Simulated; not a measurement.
# F6KRb2Bi, BLYP: a self-consistent calculation at fixed positions

Program: an electronic-structure code (development build), plane waves with its own PAW datasets. The cell is a known structure type with other elements put in, at an estimated volume, with no exact symmetry. It was generated, and needn't be a real material.

## Input

Lengths are in Å, energies in eV and positions fractional. Keys for the starting density, mixing and convergence are left out.

```yaml
crystal:
  lattice:
    - [-0.11532189, 4.87167573, 4.83392277]
    - [4.77291422, -0.05317416, 4.77177504]
    - [4.76072942, 4.7973432, -0.04098936]
  atoms:
    - { symbol: F, position: [0.764108, 0.217849, 0.25974] }
    - { symbol: F, position: [0.27318, 0.749022, 0.225774] }
    - { symbol: F, position: [0.246459, 0.733682, 0.769769] }
    - { symbol: F, position: [0.772243, 0.27196, 0.735261] }
    - { symbol: F, position: [0.221905, 0.241828, 0.769459] }
    - { symbol: F, position: [0.766125, 0.771517, 0.233851] }
    - { symbol: K, position: [0.471572, 0.517892, 0.470634] }
    - { symbol: Rb, position: [0.271195, 0.247837, 0.243982] }
    - { symbol: Rb, position: [0.75802, 0.748124, 0.724524] }
    - { symbol: Bi, position: [0.997842, 0.981903, 0.019262] }
kpoints:
  mp_grid: { grid: [3, 3, 3], shift: [0.0, 0.5, 0.5] }
magnetization:
  spin_polarized: false
scf:
  occupations: { method: gaussian, width: 0.1205 }
  lower_state_search: "off"
hamiltonian:
  pseudopotentials: { kind: paw }
  xc: blyp
basis:
  ecutwfc: 420
```

## Result

- Free energy: -25402.5954 eV per cell, -2540.2595 eV per atom (its zero depends on the PAW datasets)
- Energy extrapolated to zero smearing: -25402.5954 eV per cell
- Valence electrons: 84
- k-points at the start of the run: 14
- Spin: not polarised

Electrons near each atom are the smooth valence density's integral over a sphere (radii in Å: F 0.96, K 1.40, Rb 1.40, Bi 1.40). The spheres may overlap, only waves up to 11 Å⁻¹ are summed, and the values aren't ionic charges.

| Atom | Electrons |
|---|---|
| F 1 | 6.67 |
| F 2 | 6.69 |
| F 3 | 6.65 |
| F 4 | 6.63 |
| F 5 | 6.66 |
| F 6 | 6.69 |
| K 7 | 7.99 |
| Rb 8 | 7.41 |
| Rb 9 | 7.41 |
| Bi 10 | 12.54 |

Long-wave Fourier components of the smooth valence density, as its integral over the cell times exp(-iG·r), in electrons:

| h k l | d, Å | Re | Im |
|---|---|---|---|
| 1 0 0 | 5.681 | 6.58 | -1.06 |
| 0 1 0 | 5.584 | 5.32 | 2.16 |
| 0 0 1 | 5.567 | 5.93 | -2.68 |
| 1 1 1 | 5.503 | 9.26 | -1.80 |
| 1 0 1 | 4.860 | 17.8 | 0.13 |
| 1 1 0 | 4.822 | 18.3 | 1.71 |
| 0 1 1 | 4.822 | 18.4 | -1.71 |
| 1 -1 0 | 3.469 | 12.5 | 3.76 |
| 1 0 -1 | 3.447 | 12.2 | -5.12 |
| 2 1 1 | 3.430 | 12.5 | 4.17 |
| 0 1 -1 | 3.416 | 11.9 | 5.02 |
| 1 1 2 | 3.379 | 11.5 | 2.55 |
| 1 2 1 | 3.374 | 12.2 | -1.09 |
| 2 0 1 | 2.957 | 6.98 | -3.40 |

This state isn't known to be the ground state.
